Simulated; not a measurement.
# As4Te6, a composed functional: a self-consistent calculation at fixed positions

Program: an electronic-structure code (development build), plane waves with its own PAW datasets. The cell is a known structure type with other elements put in, then strained and with its atoms displaced. It was generated, and needn't be a real material.

## Input

Lengths are in Å, energies in eV and positions fractional. Keys for the starting density, mixing and convergence are left out.

```yaml
crystal:
  lattice:
    - [0.007429, 3.92215, -0.000255]
    - [7.015572, -1.947761, -0.000431]
    - [0.85277, 0.00225, -9.767223]
  atoms:
    - { symbol: As, position: [0.16538, 0.42815, 0.843743] }
    - { symbol: As, position: [0.798948, 0.586303, 0.143975] }
    - { symbol: As, position: [0.617573, 0.247468, 0.567645] }
    - { symbol: As, position: [0.40455, 0.754657, 0.428629] }
    - { symbol: Te, position: [0.058156, 0.045967, 0.728581] }
    - { symbol: Te, position: [0.003591, 0.96182, 0.284355] }
    - { symbol: Te, position: [0.784497, 0.546739, 0.670817] }
    - { symbol: Te, position: [0.180341, 0.436851, 0.321062] }
    - { symbol: Te, position: [0.38213, 0.761435, 0.954579] }
    - { symbol: Te, position: [0.614508, 0.245202, 0.033168] }
kpoints:
  mp_grid: { grid: [5, 3, 2], shift: [0.0, 0.0, 0.0] }
magnetization:
  spin_polarized: false
scf:
  occupations: { method: fermi_dirac }
  lower_state_search: "off"
hamiltonian:
  pseudopotentials: { kind: paw }
  xc: { exchange: { rpbe: 0.8, b88: 0.2 }, correlation: pbe }
basis:
  ecutwfc: 420
```

## Result

- Free energy: -61397.9724 eV per cell, -6139.7972 eV per atom (its zero depends on the PAW datasets)
- Energy extrapolated to zero smearing: -61397.9542 eV per cell
- Valence electrons: 156
- k-points at the start of the run: 16
- Spin: not polarised

Electrons near each atom are the smooth valence density's integral over a sphere (radii in Å: As 1.40, Te 1.40). The spheres may overlap, only waves up to 11 Å⁻¹ are summed, and the values aren't ionic charges.

| Atom | Electrons |
|---|---|
| As 1 | 14.03 |
| As 2 | 13.92 |
| As 3 | 14.00 |
| As 4 | 13.90 |
| Te 5 | 14.01 |
| Te 6 | 14.02 |
| Te 7 | 14.27 |
| Te 8 | 14.14 |
| Te 9 | 14.07 |
| Te 10 | 14.05 |

Long-wave Fourier components of the smooth valence density, as its integral over the cell times exp(-iG·r), in electrons:

| h k l | d, Å | Re | Im |
|---|---|---|---|
| 0 0 1 | 9.767 | 1.13 | 1.34 |
| 0 1 0 | 6.993 | -21.2 | -1.01 |
| 0 1 1 | 5.936 | 7.76 | 0.11 |
| 0 1 -1 | 5.465 | -19.1 | 2.00 |
| 0 0 2 | 4.884 | -7.88 | 2.65 |
| 0 1 2 | 4.178 | -14.6 | 4.11 |
| 0 1 -2 | 3.850 | 13.3 | -2.21 |
| 1 0 0 | 3.780 | 3.50 | -1.36 |
| 1 -1 0 | 3.773 | -6.05 | -3.02 |
| 1 0 1 | 3.554 | -1.74 | -0.79 |
| 1 -1 -1 | 3.547 | -7.50 | 1.47 |
| 1 0 -1 | 3.498 | -0.85 | 0.33 |
| 0 2 0 | 3.496 | 3.30 | 0.89 |
| 1 -1 1 | 3.492 | -1.51 | -2.75 |

This state isn't known to be the ground state.
